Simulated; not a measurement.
# Si2Cl2Y, PBE: a self-consistent calculation at fixed positions

Program: an electronic-structure code (development build), plane waves with its own PAW datasets. The cell is a known structure type with other elements put in, then strained and with its atoms displaced. It was generated, and needn't be a real material.

## Input

Lengths are in Å, energies in eV and positions fractional. Keys for the starting density, mixing and convergence are left out.

```yaml
crystal:
  lattice:
    - [-0.01372, 4.241968, -0.016062]
    - [4.142756, -0.01372, 0.061054]
    - [1.983167, 2.135525, -5.785679]
  atoms:
    - { symbol: Si, position: [0.360198, 0.324975, 0.248936] }
    - { symbol: Si, position: [0.613612, 0.653297, 0.724416] }
    - { symbol: Cl, position: [0.815041, 0.309465, 0.499529] }
    - { symbol: Cl, position: [0.290516, 0.845145, 0.458554] }
    - { symbol: "Y", position: [0.990386, 0.105027, 0.951067] }
kpoints:
  mp_grid: { grid: [5, 5, 3], shift: [0.5, 0.0, 0.0] }
magnetization:
  spin_polarized: false
scf:
  occupations: { method: fermi_dirac }
  lower_state_search: "off"
hamiltonian:
  pseudopotentials: { kind: paw }
  xc: pbe
basis:
  ecutwfc: 420
```

## Result

- Free energy: -7277.4567 eV per cell, -1455.4913 eV per atom (its zero depends on the PAW datasets)
- Energy extrapolated to zero smearing: -7277.4080 eV per cell
- Valence electrons: 33
- k-points at the start of the run: 38
- Spin: not polarised

Electrons near each atom are the smooth valence density's integral over a sphere (radii in Å: Si 1.40, Cl 1.28, Y 1.40). The spheres may overlap, only waves up to 11 Å⁻¹ are summed, and the values aren't ionic charges.

| Atom | Electrons |
|---|---|
| Si 1 | 3.59 |
| Si 2 | 3.19 |
| Cl 3 | 6.38 |
| Cl 4 | 6.47 |
| Y 5 | 8.75 |

Long-wave Fourier components of the smooth valence density, as its integral over the cell times exp(-iG·r), in electrons:

| h k l | d, Å | Re | Im |
|---|---|---|---|
| 0 0 1 | 5.806 | -3.41 | 1.10 |
| 1 0 1 | 3.994 | 1.92 | 2.41 |
| 1 0 0 | 3.975 | 4.70 | -0.07 |
| 0 1 0 | 3.937 | 4.17 | -4.82 |
| 0 1 1 | 3.866 | 3.26 | -2.85 |
| 1 -1 0 | 2.973 | -0.92 | 2.25 |
| 1 1 1 | 2.954 | 1.33 | 3.28 |
| 0 0 2 | 2.903 | 8.46 | 4.41 |
| 1 0 2 | 2.870 | 7.39 | 3.26 |
| 0 1 -1 | 2.869 | 3.15 | -3.31 |
| 1 0 -1 | 2.849 | 6.37 | -1.45 |
| 0 1 2 | 2.788 | 4.85 | 0.13 |
| 1 -1 1 | 2.674 | 7.23 | 5.35 |
| 1 1 0 | 2.649 | 7.24 | -6.73 |

This state isn't known to be the ground state.
